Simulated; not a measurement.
# LuSi2Os2, PBE0: a self-consistent calculation at fixed positions

Program: an electronic-structure code (development build), plane waves with its own PAW datasets. The cell is a known structure type with other elements put in, at an estimated volume. It was generated, and needn't be a real material.

## Input

Lengths are in Å, energies in eV and positions fractional. Keys for the starting density, mixing and convergence are left out.

```yaml
crystal:
  lattice:
    - [0.0, 4.108839, 0.0]
    - [4.108839, 0.0, 0.0]
    - [2.05442, 2.05442, -4.880466]
  atoms:
    - { symbol: Lu, position: [0.0, 0.0, 0.0] }
    - { symbol: Si, position: [0.3697, 0.3697, 0.2606] }
    - { symbol: Si, position: [0.6303, 0.6303, 0.7394] }
    - { symbol: Os, position: [0.75, 0.25, 0.5] }
    - { symbol: Os, position: [0.25, 0.75, 0.5] }
kpoints:
  mp_grid: { grid: [3, 3, 3], shift: [0, 0, 0] }
magnetization:
  spin_polarized: false
scf:
  occupations: { method: fermi_dirac, width: 0.0745 }
hamiltonian:
  pseudopotentials: { kind: paw }
  xc: pbe0
basis:
  ecutwfc: 420
```

## Result

The hybrid ran on the mesh above. Its free energy and density were then corrected to a 5×5×4 mesh, by adding the change that a PBE run showed between the two meshes.

- Free energy: -38773.0345 eV per cell, -7754.6069 eV per atom (its zero depends on the PAW datasets)
- Valence electrons: 65
- k-points at the start of the run: 6
- Spin: not polarised

Electrons near each atom are the smooth valence density's integral over a sphere (radii in Å: Lu 1.40, Si 1.40, Os 1.40). The spheres may overlap, only waves up to 11 Å⁻¹ are summed, and the values aren't ionic charges.

| Atom | Electrons |
|---|---|
| Lu 1 | 22.76 |
| Si 2 | 4.21 |
| Si 3 | 4.21 |
| Os 4 | 15.26 |
| Os 5 | 15.26 |

Long-wave Fourier components of the smooth valence density, as its integral over the cell times exp(-iG·r), in electrons:

| h k l | d, Å | Re | Im |
|---|---|---|---|
| 0 0 1 | 4.880 | -4.89 | 0.00 |
| 0 1 1 | 3.787 | 16.8 | 0.00 |
| 1 0 1 | 3.787 | 16.8 | 0.00 |
| 0 1 0 | 3.787 | 16.8 | 0.00 |
| 1 0 0 | 3.787 | 16.8 | 0.00 |
| 1 1 1 | 2.905 | 1.13 | 0.00 |
| 1 -1 0 | 2.905 | 1.12 | 0.00 |
| 0 1 -1 | 2.551 | 16.4 | 0.00 |
| 1 0 -1 | 2.551 | 16.4 | 0.00 |
| 0 1 2 | 2.551 | 16.4 | 0.00 |
| 1 0 2 | 2.551 | 16.4 | 0.00 |
| 1 1 0 | 2.497 | 29.7 | 0.00 |
| 1 1 2 | 2.497 | 29.7 | 0.00 |
| 1 -1 1 | 2.497 | 29.7 | 0.00 |

This state isn't known to be the ground state.
